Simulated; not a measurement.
# Ag2Ga2Se4, Hartree-Fock: a self-consistent calculation at fixed positions

Program: an electronic-structure code (development build), plane waves with its own PAW datasets. The cell matches entry 1509351 of the Crystallography Open Database, at 1.000 times its volume per atom.

## Input

Lengths are in Å, energies in eV and positions fractional. Keys for the starting density, mixing and convergence are left out.

```yaml
crystal:
  lattice:
    - [0.0, 5.973127, 0.0]
    - [5.973127, 0.0, 0.0]
    - [2.986564, 2.986564, -5.440116]
  atoms:
    - { symbol: Ag, position: [0.0, 0.0, 0.0] }
    - { symbol: Ag, position: [0.75, 0.25, 0.5] }
    - { symbol: Ga, position: [0.5, 0.5, 0.0] }
    - { symbol: Ga, position: [0.25, 0.75, 0.5] }
    - { symbol: Se, position: [0.375, 0.395, 0.75] }
    - { symbol: Se, position: [0.605, 0.125, 0.25] }
    - { symbol: Se, position: [0.875, 0.855, 0.75] }
    - { symbol: Se, position: [0.145, 0.625, 0.25] }
kpoints:
  mp_grid: { grid: [2, 2, 2], shift: [0, 0, 0] }
magnetization:
  spin_polarized: false
scf:
  occupations: { method: fermi_dirac, width: 0.0675 }
hamiltonian:
  pseudopotentials: { kind: paw }
  xc: hf
basis:
  ecutwfc: 420
```

## Result

The hybrid ran on the mesh above. Its free energy and density were then corrected to a 4×4×4 mesh, by adding the change that a PBE run showed between the two meshes.

- Free energy: -44280.7678 eV per cell, -5535.0960 eV per atom (its zero depends on the PAW datasets)
- Valence electrons: 128
- k-points at the start of the run: 4
- Spin: not polarised

Electrons near each atom are the smooth valence density's integral over a sphere (radii in Å: Ag 1.40, Ga 1.40, Se 1.40). The spheres may overlap, only waves up to 11 Å⁻¹ are summed, and the values aren't ionic charges.

| Atom | Electrons |
|---|---|
| Ag 1 | 18.23 |
| Ag 2 | 18.23 |
| Ga 3 | 11.96 |
| Ga 4 | 11.96 |
| Se 5 | 15.23 |
| Se 6 | 15.23 |
| Se 7 | 15.23 |
| Se 8 | 15.23 |

Long-wave Fourier components of the smooth valence density, as its integral over the cell times exp(-iG·r), in electrons:

| h k l | d, Å | Re | Im |
|---|---|---|---|
| 0 1 1 | 5.236 | 2.86 | 2.86 |
| 1 0 0 | 5.236 | 2.86 | 2.86 |
| 1 0 1 | 5.236 | 2.86 | -2.86 |
| 0 1 0 | 5.236 | 2.86 | -2.86 |
| 1 -1 -1 | 3.336 | 46.2 | -46.2 |
| 1 1 0 | 3.336 | 46.2 | 46.2 |
| 1 1 2 | 3.336 | 46.2 | -46.2 |
| 1 -1 1 | 3.336 | 46.2 | 46.2 |
| 1 0 -1 | 3.100 | 5.96 | -5.96 |
| 0 1 2 | 3.100 | 5.96 | -5.96 |
| 0 1 -1 | 3.100 | 5.96 | 5.96 |
| 1 0 2 | 3.100 | 5.96 | 5.96 |
| 0 2 1 | 2.987 | 0.57 | 0.00 |
| 2 0 1 | 2.987 | 0.57 | 0.00 |

This state isn't known to be the ground state.
